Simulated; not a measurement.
# Cs2NO6, a composed functional: a self-consistent calculation at fixed positions

Program: an electronic-structure code (development build), plane waves with its own PAW datasets. The cell is a crystal's, with a point defect. It was generated, and needn't be a real material.

## Input

Lengths are in Å, energies in eV and positions fractional. Keys for the starting density, mixing and convergence are left out.

```yaml
crystal:
  lattice:
    - [5.808738, -0.002821, -0.007078]
    - [-0.002486, 5.134187, 0.004109]
    - [-0.006036, 0.003977, 4.943563]
  atoms:
    - { symbol: Cs, position: [0.000197, 0.513327, 0.582638] }
    - { symbol: Cs, position: [0.497359, 0.990404, 0.394699] }
    - { symbol: "N", position: [0.502904, 0.517452, 0.997642] }
    - { symbol: O, position: [0.171773, 0.982162, 0.875981] }
    - { symbol: O, position: [0.829643, 0.002983, 0.892127] }
    - { symbol: O, position: [0.691694, 0.493151, 0.123072] }
    - { symbol: O, position: [0.31591, 0.509062, 0.118769] }
    - { symbol: O, position: [0.995548, 0.992973, 0.256072] }
    - { symbol: O, position: [0.508851, 0.514906, 0.75649] }
kpoints:
  mp_grid: { grid: [3, 4, 4], shift: [0.5, 0.5, 0.5] }
magnetization:
  spin_polarized: false
scf:
  occupations: { method: fermi_dirac }
  lower_state_search: "off"
hamiltonian:
  pseudopotentials: { kind: paw }
  xc: { exchange: pbe, correlation: lyp }
total_charge: -1
basis:
  ecutwfc: 420
```

## Result

- Free energy: -15107.2473 eV per cell, -1678.5830 eV per atom (its zero depends on the PAW datasets)
- Energy extrapolated to zero smearing: -15107.1435 eV per cell
- Valence electrons: 60
- k-points at the start of the run: 24
- Spin: not polarised

Electrons near each atom are the smooth valence density's integral over a sphere (radii in Å: Cs 1.40, N 1.02, O 0.95). The spheres may overlap, only waves up to 11 Å⁻¹ are summed, and the values aren't ionic charges.

| Atom | Electrons |
|---|---|
| Cs 1 | 6.77 |
| Cs 2 | 6.75 |
| N 3 | 7.02 |
| O 4 | 5.31 |
| O 5 | 5.29 |
| O 6 | 5.98 |
| O 7 | 6.03 |
| O 8 | 5.32 |
| O 9 | 6.16 |

Long-wave Fourier components of the smooth valence density, as its integral over the cell times exp(-iG·r), in electrons:

| h k l | d, Å | Re | Im |
|---|---|---|---|
| 1 0 0 | 5.809 | -2.86 | 0.49 |
| 0 1 0 | 5.134 | -4.02 | 2.62 |
| 0 0 1 | 4.944 | 10.3 | -0.89 |
| 1 -1 0 | 3.849 | 12.1 | -0.05 |
| 1 1 0 | 3.845 | 14.1 | -0.75 |
| 1 0 -1 | 3.769 | -3.72 | -0.23 |
| 1 0 1 | 3.760 | -3.03 | 0.96 |
| 0 1 1 | 3.564 | -3.82 | -0.88 |
| 0 1 -1 | 3.558 | -2.73 | 1.37 |
| 1 -1 -1 | 3.041 | 12.6 | -0.27 |
| 1 1 -1 | 3.036 | 13.4 | -0.98 |
| 1 1 1 | 3.034 | 14.8 | 0.80 |
| 1 -1 1 | 3.033 | 13.1 | 1.32 |
| 2 0 0 | 2.904 | 5.83 | 0.04 |

This state isn't known to be the ground state.
